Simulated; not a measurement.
# O6La2Mo, r2SCAN: a self-consistent calculation at fixed positions

Program: an electronic-structure code (development build), plane waves with its own PAW datasets. The cell is strained, with displaced atoms. It was generated, and needn't be a real material.

## Input

Lengths are in Å, energies in eV and positions fractional. Keys for the starting density, mixing and convergence are left out.

```yaml
crystal:
  lattice:
    - [-0.028542, 4.05675, -0.002937]
    - [4.176613, -0.028542, 0.067503]
    - [1.942051, 2.019847, -8.010294]
  atoms:
    - { symbol: O, position: [0.306584, 0.308918, 0.88402] }
    - { symbol: O, position: [0.680092, 0.171523, 0.118164] }
    - { symbol: O, position: [0.798278, 0.80934, 0.881174] }
    - { symbol: O, position: [0.183713, 0.697679, 0.116048] }
    - { symbol: O, position: [0.739454, 0.240833, 0.501424] }
    - { symbol: O, position: [0.242991, 0.75766, 0.500362] }
    - { symbol: La, position: [0.180022, 0.177812, 0.655742] }
    - { symbol: La, position: [0.822733, 0.817961, 0.343862] }
    - { symbol: Mo, position: [0.505641, 0.514584, 0.007525] }
kpoints:
  mp_grid: { grid: [5, 5, 3], shift: [0.0, 0.5, 0.0] }
magnetization:
  spin_polarized: false
scf:
  occupations: { method: fermi_dirac }
  lower_state_search: "off"
hamiltonian:
  pseudopotentials: { kind: paw }
  xc: r2scan
basis:
  ecutwfc: 500
```

## Result

- Free energy: -20919.4555 eV per cell, -2324.3839 eV per atom (its zero depends on the PAW datasets)
- Energy extrapolated to zero smearing: -20919.4555 eV per cell
- Valence electrons: 72
- k-points at the start of the run: 38
- Spin: not polarised

Electrons near each atom are the smooth valence density's integral over a sphere (radii in Å: O 0.95, La 1.40, Mo 1.40). The spheres may overlap, only waves up to 11 Å⁻¹ are summed, and the values aren't ionic charges.

| Atom | Electrons |
|---|---|
| O 1 | 5.77 |
| O 2 | 5.78 |
| O 3 | 5.87 |
| O 4 | 5.89 |
| O 5 | 5.73 |
| O 6 | 5.73 |
| La 7 | 8.31 |
| La 8 | 8.31 |
| Mo 9 | 14.71 |

Long-wave Fourier components of the smooth valence density, as the integral over the cell of the density times exp(-iG·r), in electrons:

| h k l | d, Å | Re | Im |
|---|---|---|---|
| 0 0 1 | 8.039 | 7.63 | -0.51 |
| 0 1 0 | 4.073 | -2.93 | 1.21 |
| 0 0 2 | 4.020 | 17.7 | -1.00 |
| 0 1 1 | 4.009 | -3.07 | 1.03 |
| 1 0 1 | 3.934 | -3.64 | 0.57 |
| 1 0 0 | 3.932 | -4.73 | 0.30 |
| 0 1 -1 | 3.347 | -17.9 | 0.93 |
| 0 1 2 | 3.243 | -16.4 | 0.60 |
| 1 0 2 | 3.236 | -17.3 | 0.66 |
| 1 0 -1 | 3.233 | -17.1 | -0.03 |
| 1 -1 0 | 2.930 | 5.99 | 0.00 |
| 1 1 1 | 2.889 | 5.67 | -1.10 |
| 1 -1 1 | 2.774 | 11.3 | 12.4 |
| 1 1 0 | 2.738 | 10.2 | 11.5 |

This state isn't known to be the ground state.
